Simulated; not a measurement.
# Er2Br4, r2SCAN +U with spin-orbit coupling: a self-consistent calculation at fixed positions

Program: an electronic-structure code (development build), plane waves with its own PAW datasets. The cell is a known structure type with other elements put in, then strained and with its atoms displaced. It was generated, and needn't be a real material.

## Input

Lengths are in Å, energies in eV and positions fractional. Keys for the starting density, mixing and convergence are left out.

```yaml
crystal:
  lattice:
    - [6.60648, 0.091181, 0.068166]
    - [0.095307, 6.738378, -0.024737]
    - [0.04493, -0.015599, 4.378248]
  atoms:
    - { symbol: Er, position: [0.029709, 0.018487, 0.008196] }
    - { symbol: Er, position: [0.492536, 0.499154, 0.514102] }
    - { symbol: Br, position: [0.283968, 0.345041, 0.013142] }
    - { symbol: Br, position: [0.729101, 0.68685, 0.05646] }
    - { symbol: Br, position: [0.74132, 0.139795, 0.489451] }
    - { symbol: Br, position: [0.247305, 0.840797, 0.476039] }
kpoints:
  mp_grid: { grid: [3, 3, 4], shift: [0.5, 0.5, 0.5] }
magnetization:
  noncollinear: true
  spin_orbit: true
scf:
  occupations: { method: fermi_dirac }
hamiltonian:
  pseudopotentials: { kind: paw_fr }
  xc: r2scan
  hubbard:
    projectors: all-electron-ortho-atomic
    sites: [{ species: Er, l: f, u: 5.03, j: 0.65 }]
basis:
  ecutwfc: 500
```

## Result

- Free energy: -35319.6807 eV per cell, -5886.6134 eV per atom (its zero depends on the PAW datasets)
- Energy extrapolated to zero smearing: -35319.6806 eV per cell
- Valence electrons: 72
- k-points at the start of the run: 18
- Spin: spinor wavefunctions, with every site's spin moment under 0.01 μB

Electrons near each atom are the smooth valence density's integral over a sphere (radii in Å: Er 1.40, Br 1.40). The spheres may overlap, only waves up to 11 Å⁻¹ are summed, and the values aren't ionic charges.

| Atom | Electrons |
|---|---|
| Er 1 | 20.01 |
| Er 2 | 20.06 |
| Br 3 | 6.22 |
| Br 4 | 6.15 |
| Br 5 | 6.16 |
| Br 6 | 6.21 |

Eigenvalues of the Hubbard occupation matrices (spin and orbital together):

- Er 1 4f: 0.00 0.00 1.00 1.00 1.00 1.00 1.00 1.00 1.00 1.00 1.00 1.00 1.00 1.00
- Er 2 4f: 0.00 0.00 1.00 1.00 1.00 1.00 1.00 1.00 1.00 1.00 1.00 1.00 1.00 1.00

Long-wave Fourier components of the smooth valence density, as its integral over the cell times exp(-iG·r), in electrons:

| h k l | d, Å | Re | Im |
|---|---|---|---|
| 0 1 0 | 6.736 | 1.22 | -1.36 |
| 1 0 0 | 6.604 | -2.59 | -4.40 |
| 1 1 0 | 4.783 | 35.4 | -2.58 |
| 1 -1 0 | 4.651 | 37.0 | 0.21 |
| 0 0 1 | 4.378 | -0.21 | -2.43 |
| 1 0 1 | 3.684 | 31.8 | -4.50 |
| 0 1 -1 | 3.683 | 23.0 | 0.15 |
| 0 1 1 | 3.658 | 25.4 | -3.95 |
| 1 0 -1 | 3.614 | 30.3 | -0.43 |
| 0 2 0 | 3.368 | 25.1 | -2.96 |
| 2 0 0 | 3.302 | 16.8 | -4.15 |
| 1 1 1 | 3.245 | -11.7 | -3.90 |
| 1 -1 1 | 3.220 | 10.9 | -1.65 |
| 1 1 -1 | 3.214 | -9.92 | -6.23 |

A later search on this cell and these settings reached a state 715 meV per atom lower, so the state above isn't the ground state. An open f shell has many self-consistent states, and a run often ends in a higher one.
